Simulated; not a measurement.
# Ca2H2Cl2, PBE: a self-consistent calculation at fixed positions

Program: an electronic-structure code (development build), plane waves with its own PAW datasets. The cell is strained, with displaced atoms. It was generated, and needn't be a real material.

## Input

Lengths are in Å, energies in eV and positions fractional. Keys for the starting density, mixing and convergence are left out.

```yaml
crystal:
  lattice:
    - [3.911783, -0.043908, -0.033059]
    - [-0.043908, 3.839787, -0.011452]
    - [-0.058899, -0.020402, 6.959184]
  atoms:
    - { symbol: Ca, position: [0.98466, 0.476669, 0.155032] }
    - { symbol: Ca, position: [0.533281, 0.997066, 0.842831] }
    - { symbol: H, position: [0.018718, 0.003669, 0.011789] }
    - { symbol: H, position: [0.495132, 0.496645, 0.995159] }
    - { symbol: Cl, position: [0.003532, 0.507983, 0.687442] }
    - { symbol: Cl, position: [0.522503, 0.005694, 0.321401] }
kpoints:
  mp_grid: { grid: [5, 5, 3], shift: [0.0, 0.5, 0.0] }
magnetization:
  spin_polarized: false
scf:
  occupations: { method: fermi_dirac }
  lower_state_search: "off"
hamiltonian:
  pseudopotentials: { kind: paw }
  xc: pbe
basis:
  ecutwfc: 420
```

## Result

- Free energy: -5833.1382 eV per cell, -972.1897 eV per atom (its zero depends on the PAW datasets)
- Energy extrapolated to zero smearing: -5833.1382 eV per cell
- Valence electrons: 36
- k-points at the start of the run: 38
- Spin: not polarised

Electrons near each atom are the smooth valence density's integral over a sphere (radii in Å: Ca 1.40, H 0.66, Cl 1.28). The spheres may overlap, only waves up to 11 Å⁻¹ are summed, and the values aren't ionic charges.

| Atom | Electrons |
|---|---|
| Ca 1 | 8.47 |
| Ca 2 | 8.46 |
| H 3 | 0.71 |
| H 4 | 0.70 |
| Cl 5 | 6.24 |
| Cl 6 | 6.23 |

Long-wave Fourier components of the smooth valence density, as its integral over the cell times exp(-iG·r), in electrons:

| h k l | d, Å | Re | Im |
|---|---|---|---|
| 0 0 1 | 6.958 | 6.54 | 0.15 |
| 1 0 0 | 3.911 | 0.16 | 2.52 |
| 0 1 0 | 3.839 | 0.07 | -0.83 |
| 0 0 2 | 3.479 | -8.58 | 0.18 |
| 1 0 -1 | 3.434 | 0.28 | 3.31 |
| 1 0 1 | 3.385 | 0.35 | -1.93 |
| 0 1 -1 | 3.370 | 0.93 | -3.00 |
| 0 1 1 | 3.353 | -1.41 | 2.01 |
| 1 -1 0 | 2.771 | -15.0 | 1.61 |
| 1 1 0 | 2.709 | -14.4 | 0.42 |
| 1 0 -2 | 2.622 | 0.70 | 12.6 |
| 0 1 -2 | 2.586 | 0.66 | -12.9 |
| 1 -1 -1 | 2.581 | -1.35 | 0.63 |
| 1 0 2 | 2.578 | -1.02 | -14.1 |

This state isn't known to be the ground state.
